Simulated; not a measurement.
# BaMg4Si3, PBE: a self-consistent calculation at fixed positions

Program: an electronic-structure code (development build), plane waves with its own PAW datasets. The cell is strained, with displaced atoms. It was generated, and needn't be a real material.

## Input

Lengths are in Å, energies in eV and positions fractional. Keys for the starting density, mixing and convergence are left out.

```yaml
crystal:
  lattice:
    - [4.583882, -0.002468, -0.004264]
    - [-0.002468, 4.572064, 0.001525]
    - [-0.007966, 0.002848, 8.583966]
  atoms:
    - { symbol: Ba, position: [0.995347, 0.993296, 0.005455] }
    - { symbol: Mg, position: [0.038389, 0.536916, 0.310661] }
    - { symbol: Mg, position: [0.527208, 0.012778, 0.319258] }
    - { symbol: Mg, position: [0.998756, 0.448096, 0.708797] }
    - { symbol: Mg, position: [0.481698, 0.990929, 0.660906] }
    - { symbol: Si, position: [0.003591, 0.024358, 0.506372] }
    - { symbol: Si, position: [0.512703, 0.44488, 0.113227] }
    - { symbol: Si, position: [0.544647, 0.472077, 0.885686] }
kpoints:
  mp_grid: { grid: [4, 4, 2], shift: [0.0, 0.0, 0.0] }
magnetization:
  spin_polarized: false
scf:
  occupations: { method: fermi_dirac, width: 0.0178 }
  lower_state_search: "off"
hamiltonian:
  pseudopotentials: { kind: paw }
  xc: pbe
basis:
  ecutwfc: 420
```

## Result

- Free energy: -15552.4258 eV per cell, -1944.0532 eV per atom (its zero depends on the PAW datasets)
- Energy extrapolated to zero smearing: -15552.4237 eV per cell
- Valence electrons: 62
- k-points at the start of the run: 20
- Spin: not polarised

Electrons near each atom are the smooth valence density's integral over a sphere (radii in Å: Ba 1.40, Mg 1.40, Si 1.40). The spheres may overlap, only waves up to 11 Å⁻¹ are summed, and the values aren't ionic charges.

| Atom | Electrons |
|---|---|
| Ba 1 | 7.47 |
| Mg 2 | 8.91 |
| Mg 3 | 8.96 |
| Mg 4 | 9.00 |
| Mg 5 | 8.95 |
| Si 6 | 3.31 |
| Si 7 | 3.66 |
| Si 8 | 3.66 |

Long-wave Fourier components of the smooth valence density, as the integral over the cell of the density times exp(-iG·r), in electrons:

| h k l | d, Å | Re | Im |
|---|---|---|---|
| 0 0 1 | 8.584 | -4.50 | -0.33 |
| 1 0 0 | 4.584 | 3.66 | -0.46 |
| 0 1 0 | 4.572 | 4.39 | -2.35 |
| 0 0 2 | 4.292 | -13.3 | -0.09 |
| 1 0 -1 | 4.047 | 2.81 | 0.50 |
| 1 0 1 | 4.040 | 2.64 | 2.25 |
| 0 1 1 | 4.037 | 0.44 | -0.98 |
| 0 1 -1 | 4.034 | -5.59 | 0.47 |
| 1 -1 0 | 3.239 | -21.2 | 1.55 |
| 1 1 0 | 3.235 | -19.9 | 1.74 |
| 1 0 -2 | 3.136 | 1.74 | -1.07 |
| 0 1 2 | 3.130 | 6.13 | -1.97 |
| 1 0 2 | 3.130 | 0.21 | 2.86 |
| 0 1 -2 | 3.128 | 9.56 | 3.77 |

This state isn't known to be the ground state.
